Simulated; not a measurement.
# Hg4Cl8, r2SCAN: a self-consistent calculation at fixed positions

Program: an electronic-structure code (development build), plane waves with its own PAW datasets. The cell matches entry 9009212 of the Crystallography Open Database, at 0.975 times its volume per atom.

## Input

Lengths are in Å, energies in eV and positions fractional. Keys for the starting density, mixing and convergence are left out.

```yaml
crystal:
  lattice:
    - [4.288475, 0.0, 0.0]
    - [0.0, 12.627453, 0.0]
    - [0.0, 0.0, 5.912642]
  atoms:
    - { symbol: Hg, position: [0.05, 0.126, 0.25] }
    - { symbol: Hg, position: [0.95, 0.874, 0.75] }
    - { symbol: Hg, position: [0.55, 0.374, 0.75] }
    - { symbol: Hg, position: [0.45, 0.626, 0.25] }
    - { symbol: Cl, position: [0.406, 0.255, 0.25] }
    - { symbol: Cl, position: [0.594, 0.745, 0.75] }
    - { symbol: Cl, position: [0.906, 0.245, 0.75] }
    - { symbol: Cl, position: [0.094, 0.755, 0.25] }
    - { symbol: Cl, position: [0.806, 0.496, 0.25] }
    - { symbol: Cl, position: [0.194, 0.504, 0.75] }
    - { symbol: Cl, position: [0.306, 0.004, 0.75] }
    - { symbol: Cl, position: [0.694, 0.996, 0.25] }
kpoints:
  mp_grid: { grid: [4, 2, 3], shift: [0.0, 0.0, 0.0] }
magnetization:
  spin_polarized: false
scf:
  occupations: { method: fermi_dirac, width: 0.0298 }
  lower_state_search: "off"
hamiltonian:
  pseudopotentials: { kind: paw }
  xc: r2scan
basis:
  ecutwfc: 500
```

## Result

- Free energy: -63988.4954 eV per cell, -5332.3746 eV per atom (its zero depends on the PAW datasets)
- Energy extrapolated to zero smearing: -63988.4954 eV per cell
- Valence electrons: 136
- k-points at the start of the run: 12
- Spin: not polarised

Electrons near each atom are the smooth valence density's integral over a sphere (radii in Å: Hg 1.40, Cl 1.28). The spheres may overlap, only waves up to 11 Å⁻¹ are summed, and the values aren't ionic charges.

| Atom | Electrons |
|---|---|
| Hg 1 | 18.68 |
| Hg 2 | 18.68 |
| Hg 3 | 18.68 |
| Hg 4 | 18.68 |
| Cl 5 | 6.29 |
| Cl 6 | 6.29 |
| Cl 7 | 6.29 |
| Cl 8 | 6.29 |
| Cl 9 | 6.28 |
| Cl 10 | 6.28 |
| Cl 11 | 6.28 |
| Cl 12 | 6.28 |

Long-wave Fourier components of the smooth valence density, as its integral over the cell times exp(-iG·r), in electrons:

| h k l | d, Å | Re | Im |
|---|---|---|---|
| 0 2 0 | 6.314 | -0.85 | 0.00 |
| 0 2 1 | 4.316 | -59.9 | 0.00 |
| 0 2 -1 | 4.316 | 59.9 | 0.00 |
| 1 1 0 | 4.061 | 34.2 | 0.00 |
| 1 -1 0 | 4.061 | 34.2 | 0.00 |
| 1 2 0 | 3.547 | -17.4 | 0.00 |
| 1 -2 0 | 3.547 | 17.4 | 0.00 |
| 1 0 1 | 3.471 | -10.8 | 0.00 |
| 1 0 -1 | 3.471 | 10.8 | 0.00 |
| 1 1 1 | 3.347 | -23.3 | 0.00 |
| 1 1 -1 | 3.347 | 23.3 | 0.00 |
| 1 -1 1 | 3.347 | 23.3 | 0.00 |
| 1 -1 -1 | 3.347 | -23.3 | 0.00 |
| 0 4 0 | 3.157 | -21.9 | 0.00 |

This state isn't known to be the ground state.
